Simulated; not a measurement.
# F6PdO2, PBE: a self-consistent calculation at fixed positions

Program: an electronic-structure code (development build), plane waves with its own PAW datasets. The cell is a known structure type with other elements put in, then strained and with its atoms displaced. It was generated, and needn't be a real material.

## Input

Lengths are in Å, energies in eV and positions fractional. Keys for the starting density, mixing and convergence are left out.

```yaml
crystal:
  lattice:
    - [4.79027, 0.039385, 0.035324]
    - [-0.973018, 4.745277, -0.007897]
    - [-0.02673, -0.994973, 4.701048]
  atoms:
    - { symbol: F, position: [0.295825, 0.953429, 0.200245] }
    - { symbol: F, position: [0.687011, 0.041214, 0.800056] }
    - { symbol: Pd, position: [0.992318, 0.008018, 0.99214] }
    - { symbol: F, position: [0.229544, 0.315841, 0.905712] }
    - { symbol: F, position: [0.779404, 0.689302, 0.097199] }
    - { symbol: O, position: [0.454007, 0.564727, 0.4419] }
    - { symbol: O, position: [0.544008, 0.425815, 0.549563] }
    - { symbol: F, position: [0.086382, 0.765106, 0.682559] }
    - { symbol: F, position: [0.91782, 0.228842, 0.317225] }
kpoints:
  mp_grid: { grid: [4, 4, 4], shift: [0.5, 0.0, 0.5] }
magnetization:
  spin_polarized: false
scf:
  occupations: { method: fermi_dirac }
  lower_state_search: "off"
hamiltonian:
  pseudopotentials: { kind: paw }
  xc: pbe
basis:
  ecutwfc: 420
```

## Result

- Free energy: -12942.0661 eV per cell, -1438.0073 eV per atom (its zero depends on the PAW datasets)
- Energy extrapolated to zero smearing: -12941.9198 eV per cell
- Valence electrons: 72
- k-points at the start of the run: 32
- Spin: not polarised

Electrons near each atom are the smooth valence density's integral over a sphere (radii in Å: F 0.96, Pd 1.40, O 0.95). The spheres may overlap, only waves up to 11 Å⁻¹ are summed, and the values aren't ionic charges.

| Atom | Electrons |
|---|---|
| F 1 | 6.67 |
| F 2 | 6.72 |
| Pd 3 | 19.26 |
| F 4 | 6.69 |
| F 5 | 6.67 |
| O 6 | 6.23 |
| O 7 | 6.23 |
| F 8 | 6.69 |
| F 9 | 6.72 |

Long-wave Fourier components of the smooth valence density, as its integral over the cell times exp(-iG·r), in electrons:

| h k l | d, Å | Re | Im |
|---|---|---|---|
| 0 0 1 | 4.701 | 14.1 | 0.33 |
| 1 0 0 | 4.697 | 13.5 | 0.18 |
| 0 1 0 | 4.650 | 14.0 | -0.64 |
| 0 1 -1 | 3.713 | 19.9 | -0.98 |
| 1 -1 0 | 3.687 | 17.9 | 0.85 |
| 1 0 -1 | 3.393 | 15.8 | 0.52 |
| 1 0 1 | 3.257 | 16.4 | 0.49 |
| 1 -1 1 | 3.108 | 12.3 | 0.87 |
| 1 1 0 | 3.020 | 14.6 | 0.72 |
| 0 1 1 | 3.009 | 17.3 | 0.28 |
| 1 1 -1 | 2.750 | 11.3 | 0.34 |
| 1 -1 -1 | 2.731 | 12.8 | 1.31 |
| 1 1 1 | 2.373 | -24.3 | -0.21 |
| 0 0 2 | 2.350 | 3.95 | 1.13 |

This state isn't known to be the ground state.
